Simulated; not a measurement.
# ZrS2Rb, PBE: a self-consistent calculation at fixed positions

Program: an electronic-structure code (development build), plane waves with its own PAW datasets. The cell is a known structure type with other elements put in, then strained and with its atoms displaced. It was generated, and needn't be a real material.

## Input

Lengths are in Å, energies in eV and positions fractional. Keys for the starting density, mixing and convergence are left out.

```yaml
crystal:
  lattice:
    - [1.953285, 3.369547, -0.000769]
    - [-1.960585, 3.373761, -0.023861]
    - [0.04599, -2.274592, 7.277595]
  atoms:
    - { symbol: Zr, position: [0.461791, 0.50717, 0.494118] }
    - { symbol: S, position: [0.285013, 0.223183, 0.691131] }
    - { symbol: S, position: [0.789566, 0.724857, 0.306855] }
    - { symbol: Rb, position: [0.983806, 0.032557, 0.001212] }
kpoints:
  mp_grid: { grid: [5, 5, 3], shift: [0.5, 0.0, 0.5] }
magnetization:
  spin_polarized: false
scf:
  occupations: { method: fermi_dirac }
  lower_state_search: "off"
hamiltonian:
  pseudopotentials: { kind: paw }
  xc: pbe
basis:
  ecutwfc: 420
```

## Result

- Free energy: -9260.8432 eV per cell, -2315.2108 eV per atom (its zero depends on the PAW datasets)
- Energy extrapolated to zero smearing: -9260.8005 eV per cell
- Valence electrons: 33
- k-points at the start of the run: 38
- Spin: not polarised

Electrons near each atom are the smooth valence density's integral over a sphere (radii in Å: Zr 1.40, S 1.32, Rb 1.40). The spheres may overlap, only waves up to 11 Å⁻¹ are summed, and the values aren't ionic charges.

| Atom | Electrons |
|---|---|
| Zr 1 | 10.00 |
| S 2 | 5.44 |
| S 3 | 5.47 |
| Rb 4 | 7.52 |

Long-wave Fourier components of the smooth valence density, as its integral over the cell times exp(-iG·r), in electrons:

| h k l | d, Å | Re | Im |
|---|---|---|---|
| 0 0 1 | 7.269 | -6.49 | -0.46 |
| 0 0 2 | 3.634 | 6.89 | 0.38 |
| 1 0 0 | 3.345 | -1.58 | -1.14 |
| 0 1 0 | 3.341 | -1.90 | -0.66 |
| 1 1 -1 | 3.336 | 0.38 | -1.67 |
| 0 1 -1 | 3.248 | 5.28 | -2.34 |
| 1 0 -1 | 3.224 | 5.28 | 3.18 |
| 1 1 0 | 3.215 | 4.75 | 1.23 |
| 1 0 1 | 2.882 | 13.8 | 0.87 |
| 1 1 -2 | 2.877 | 13.2 | 0.02 |
| 0 1 1 | 2.860 | 13.9 | -0.09 |
| 0 1 -2 | 2.694 | 1.21 | 0.39 |
| 1 0 -2 | 2.664 | 1.13 | -1.17 |
| 1 1 1 | 2.658 | 0.11 | -1.68 |

This state isn't known to be the ground state.
